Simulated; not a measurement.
# SbTm2, r2SCAN: a self-consistent calculation at fixed positions

Program: an electronic-structure code (development build), plane waves with its own PAW datasets. The cell is a known structure type with other elements put in, then strained and with its atoms displaced. It was generated, and needn't be a real material.

## Input

Lengths are in Å, energies in eV and positions fractional. Keys for the starting density, mixing and convergence are left out.

```yaml
crystal:
  lattice:
    - [0.18392, 3.383468, 3.14104]
    - [3.559132, 0.078618, 3.246343]
    - [3.619552, 3.549191, 0.018197]
  atoms:
    - { symbol: Sb, position: [0.989556, 0.002729, 0.999073] }
    - { symbol: Tm, position: [0.2405, 0.246839, 0.261692] }
    - { symbol: Tm, position: [0.766752, 0.748693, 0.730408] }
kpoints:
  mp_grid: { grid: [5, 5, 5], shift: [0.5, 0.5, 0.0] }
magnetization:
  spin_polarized: false
scf:
  occupations: { method: fermi_dirac }
  lower_state_search: standard
hamiltonian:
  pseudopotentials: { kind: paw }
  xc: r2scan
basis:
  ecutwfc: 500
```

## Result

- Free energy: -32344.6589 eV per cell, -10781.5530 eV per atom (its zero depends on the PAW datasets)
- Energy extrapolated to zero smearing: -32344.3661 eV per cell
- Valence electrons: 61
- k-points at the start of the run: 63
- Spin: not polarised

Electrons near each atom are the smooth valence density's integral over a sphere (radii in Å: Sb 1.40, Tm 1.40). The spheres may overlap, only waves up to 11 Å⁻¹ are summed, and the values aren't ionic charges.

| Atom | Electrons |
|---|---|
| Sb 1 | 13.60 |
| Tm 2 | 21.06 |
| Tm 3 | 21.05 |

Long-wave Fourier components of the smooth valence density, as its integral over the cell times exp(-iG·r), in electrons:

| h k l | d, Å | Re | Im |
|---|---|---|---|
| 1 1 1 | 3.978 | 11.3 | 0.60 |
| 0 0 1 | 3.951 | 7.31 | -0.03 |
| 0 1 0 | 3.876 | 10.9 | -0.18 |
| 1 0 0 | 3.711 | 13.3 | 0.63 |
| 0 1 1 | 3.489 | -23.9 | -1.44 |
| 1 0 1 | 3.420 | -23.9 | 0.65 |
| 1 1 0 | 3.182 | -23.1 | 0.75 |
| 1 1 2 | 2.534 | 35.9 | 1.61 |
| 1 2 1 | 2.397 | 34.5 | 1.09 |
| 0 1 -1 | 2.363 | 34.0 | -0.45 |
| 1 -1 0 | 2.360 | 34.0 | -0.41 |
| 1 0 -1 | 2.307 | 32.9 | -0.83 |
| 2 1 1 | 2.297 | 33.2 | 0.64 |
| 1 2 2 | 2.141 | 3.68 | 0.12 |

This state isn't known to be the ground state.
